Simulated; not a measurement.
# H4PtNa2, PBE: a self-consistent calculation at fixed positions

Program: an electronic-structure code (development build), plane waves with its own PAW datasets. The cell is a crystal's, with a point defect. It was generated, and needn't be a real material.

## Input

Lengths are in Å, energies in eV and positions fractional. Keys for the starting density, mixing and convergence are left out.

```yaml
crystal:
  lattice:
    - [-2.601732, 2.608642, 3.319144]
    - [2.610426, -2.641648, 3.351462]
    - [2.590132, 2.630049, -3.344724]
  atoms:
    - { symbol: H, position: [0.211862, 0.216927, 0.42726] }
    - { symbol: Pt, position: [0.214272, 0.786742, 0.004588] }
    - { symbol: H, position: [0.774575, 0.776566, 0.562488] }
    - { symbol: H, position: [0.791288, 0.209845, 0.012763] }
    - { symbol: H, position: [0.008147, 0.010265, 0.006784] }
    - { symbol: Na, position: [0.7463, 0.246778, 0.498356] }
    - { symbol: Na, position: [0.253947, 0.752555, 0.502411] }
kpoints:
  mp_grid: { grid: [5, 5, 5], shift: [0.0, 0.5, 0.0] }
magnetization:
  spin_polarized: false
scf:
  occupations: { method: cold, width: 0.0446 }
  lower_state_search: "off"
hamiltonian:
  pseudopotentials: { kind: paw }
  xc: pbe
total_charge: -1
basis:
  ecutwfc: 420
```

## Result

- Free energy: -15550.3756 eV per cell, -2221.4822 eV per atom (its zero depends on the PAW datasets)
- Energy extrapolated to zero smearing: -15550.3756 eV per cell
- Valence electrons: 41
- k-points at the start of the run: 63
- Spin: not polarised

Electrons near each atom are the smooth valence density's integral over a sphere (radii in Å: H 0.66, Pt 1.40, Na 1.40). The spheres may overlap, only waves up to 11 Å⁻¹ are summed, and the values aren't ionic charges.

| Atom | Electrons |
|---|---|
| H 1 | 0.56 |
| Pt 2 | 17.24 |
| H 3 | 0.57 |
| H 4 | 0.61 |
| H 5 | 0.67 |
| Na 6 | 8.63 |
| Na 7 | 8.62 |

Long-wave Fourier components of the smooth valence density, as its integral over the cell times exp(-iG·r), in electrons:

| h k l | d, Å | Re | Im |
|---|---|---|---|
| 0 1 -1 | 4.140 | 4.11 | 12.6 |
| 0 1 0 | 4.106 | 4.67 | 12.4 |
| 1 0 0 | 4.100 | 3.96 | -12.5 |
| 1 0 -1 | 4.096 | 4.87 | -12.4 |
| 1 -1 0 | 3.699 | -24.5 | -5.23 |
| 0 0 1 | 3.683 | -1.34 | -0.49 |
| 1 1 -1 | 3.335 | 1.20 | 0.28 |
| 1 -1 1 | 2.619 | 2.73 | -3.80 |
| 1 -1 -1 | 2.600 | 2.95 | -4.20 |
| 0 2 -1 | 2.488 | 5.25 | 3.51 |
| 1 1 -2 | 2.478 | 21.0 | 0.60 |
| 2 0 -1 | 2.466 | 5.41 | -3.81 |
| 1 1 0 | 2.466 | 20.9 | -0.18 |
| 1 -2 1 | 2.218 | -4.45 | 5.69 |

This state isn't known to be the ground state.
